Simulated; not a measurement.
# N2BCl2Sr2, r2SCAN: a self-consistent calculation at fixed positions

Program: an electronic-structure code (development build), plane waves with its own PAW datasets. The cell is a crystal's, with a point defect. It was generated, and needn't be a real material.

## Input

Lengths are in Å, energies in eV and positions fractional. Keys for the starting density, mixing and convergence are left out.

```yaml
crystal:
  lattice:
    - [-0.00914, 4.174731, -0.026]
    - [4.731451, -2.097711, 0.005431]
    - [0.982759, 0.041803, -6.950086]
  atoms:
    - { symbol: "N", position: [0.112623, 0.231124, 0.557314] }
    - { symbol: "N", position: [0.883224, 0.766628, 0.448889] }
    - { symbol: B, position: [0.005916, 0.999436, 0.493509] }
    - { symbol: Cl, position: [0.370259, 0.73943, 0.849148] }
    - { symbol: Cl, position: [0.636216, 0.263865, 0.148971] }
    - { symbol: Sr, position: [0.318981, 0.638147, 0.267808] }
    - { symbol: Sr, position: [0.684931, 0.367539, 0.731422] }
kpoints:
  mp_grid: { grid: [5, 4, 3], shift: [0.0, 0.0, 0.0] }
magnetization:
  spin_polarized: false
scf:
  occupations: { method: fermi_dirac }
  lower_state_search: "off"
hamiltonian:
  pseudopotentials: { kind: paw }
  xc: r2scan
basis:
  ecutwfc: 500
```

## Result

- Free energy: -10213.6796 eV per cell, -1459.0971 eV per atom (its zero depends on the PAW datasets)
- Energy extrapolated to zero smearing: -10213.5889 eV per cell
- Valence electrons: 47
- k-points at the start of the run: 31
- Spin: not polarised

Electrons near each atom are the smooth valence density's integral over a sphere (radii in Å: N 1.02, B 1.15, Cl 1.28, Sr 1.40). The spheres may overlap, only waves up to 11 Å⁻¹ are summed, and the values aren't ionic charges.

| Atom | Electrons |
|---|---|
| N 1 | 5.17 |
| N 2 | 5.27 |
| B 3 | 5.39 |
| Cl 4 | 6.30 |
| Cl 5 | 6.30 |
| Sr 6 | 8.06 |
| Sr 7 | 8.08 |

Long-wave Fourier components of the smooth valence density, as its integral over the cell times exp(-iG·r), in electrons:

| h k l | d, Å | Re | Im |
|---|---|---|---|
| 0 0 1 | 6.948 | -6.12 | 0.13 |
| 0 1 0 | 4.679 | -6.93 | 0.20 |
| 0 1 1 | 4.164 | 2.02 | -0.25 |
| 1 -1 0 | 3.821 | -3.51 | -0.01 |
| 1 0 0 | 3.804 | -3.14 | 0.23 |
| 0 1 -1 | 3.649 | -5.92 | -0.01 |
| 0 0 2 | 3.474 | -5.55 | -0.18 |
| 1 0 1 | 3.438 | -12.9 | 0.06 |
| 1 -1 -1 | 3.416 | -12.9 | 0.00 |
| 1 -1 1 | 3.284 | -6.69 | 0.22 |
| 1 0 -1 | 3.244 | -6.67 | -0.07 |
| 0 1 2 | 3.000 | -4.82 | 0.19 |
| 1 0 2 | 2.658 | 12.2 | -0.04 |
| 1 -1 -2 | 2.632 | 11.9 | -0.21 |

This state isn't known to be the ground state.
